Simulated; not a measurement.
# Se4In4, r2SCAN with spin-orbit coupling: a self-consistent calculation at fixed positions

Program: an electronic-structure code (development build), plane waves with its own PAW datasets. The cell is a known structure type with other elements put in, at an estimated volume. It was generated, and needn't be a real material.

## Input

Lengths are in Å, energies in eV and positions fractional. Keys for the starting density, mixing and convergence are left out.

```yaml
crystal:
  lattice:
    - [1.983203, 3.435005, 0.0]
    - [-1.983203, 3.435005, 0.0]
    - [0.0, 0.0, 16.869144]
  atoms:
    - { symbol: Se, position: [0.6667, 0.6666, 0.15] }
    - { symbol: Se, position: [0.6666, 0.6667, 0.85] }
    - { symbol: In, position: [0.3333, 0.3334, 0.425] }
    - { symbol: In, position: [0.3334, 0.3333, 0.575] }
    - { symbol: In, position: [0.0, 0.0, 0.075] }
    - { symbol: In, position: [0.0, 0.0, 0.925] }
    - { symbol: Se, position: [0.0, 0.0, 0.35] }
    - { symbol: Se, position: [0.0, 0.0, 0.65] }
kpoints:
  mp_grid: { grid: [5, 5, 1], shift: [0.0, 0.0, 0.5] }
magnetization:
  noncollinear: true
  spin_orbit: true
scf:
  occupations: { method: fermi_dirac, width: 0.0394 }
hamiltonian:
  pseudopotentials: { kind: paw_fr }
  xc: r2scan
basis:
  ecutwfc: 500
```

## Result

- Free energy: -44313.0029 eV per cell, -5539.1254 eV per atom (its zero depends on the PAW datasets)
- Energy extrapolated to zero smearing: -44313.0029 eV per cell
- Valence electrons: 116
- k-points at the start of the run: 9
- Spin: spinor wavefunctions, with every site's spin moment under 0.01 μB

Electrons near each atom are the smooth valence density's integral over a sphere (radii in Å: Se 1.40, In 1.40). The spheres may overlap, only waves up to 11 Å⁻¹ are summed, and the values aren't ionic charges.

| Atom | Electrons |
|---|---|
| Se 1 | 15.06 |
| Se 2 | 15.06 |
| In 3 | 11.61 |
| In 4 | 11.61 |
| In 5 | 11.62 |
| In 6 | 11.62 |
| Se 7 | 15.07 |
| Se 8 | 15.07 |

Long-wave Fourier components of the smooth valence density, as its integral over the cell times exp(-iG·r), in electrons:

| h k l | d, Å | Re | Im |
|---|---|---|---|
| 0 0 2 | 8.435 | 9.20 | 0.00 |
| 0 0 4 | 4.217 | -53.5 | 0.00 |
| 0 1 0 | 3.435 | 20.3 | 5.97 |
| 1 0 0 | 3.435 | 20.3 | 5.97 |
| 1 1 0 | 3.435 | 20.3 | -5.97 |
| 0 1 1 | 3.366 | 1.48 | 24.8 |
| 0 1 -1 | 3.366 | 1.48 | 24.8 |
| 1 0 1 | 3.366 | 1.48 | 24.8 |
| 1 0 -1 | 3.366 | 1.48 | 24.8 |
| 1 1 1 | 3.366 | 1.48 | -24.8 |
| 1 1 -1 | 3.366 | 1.48 | -24.8 |
| 0 1 2 | 3.181 | 1.25 | -14.2 |
| 0 1 -2 | 3.181 | 1.27 | -14.2 |
| 1 0 2 | 3.181 | 1.27 | -14.2 |

This state isn't known to be the ground state.
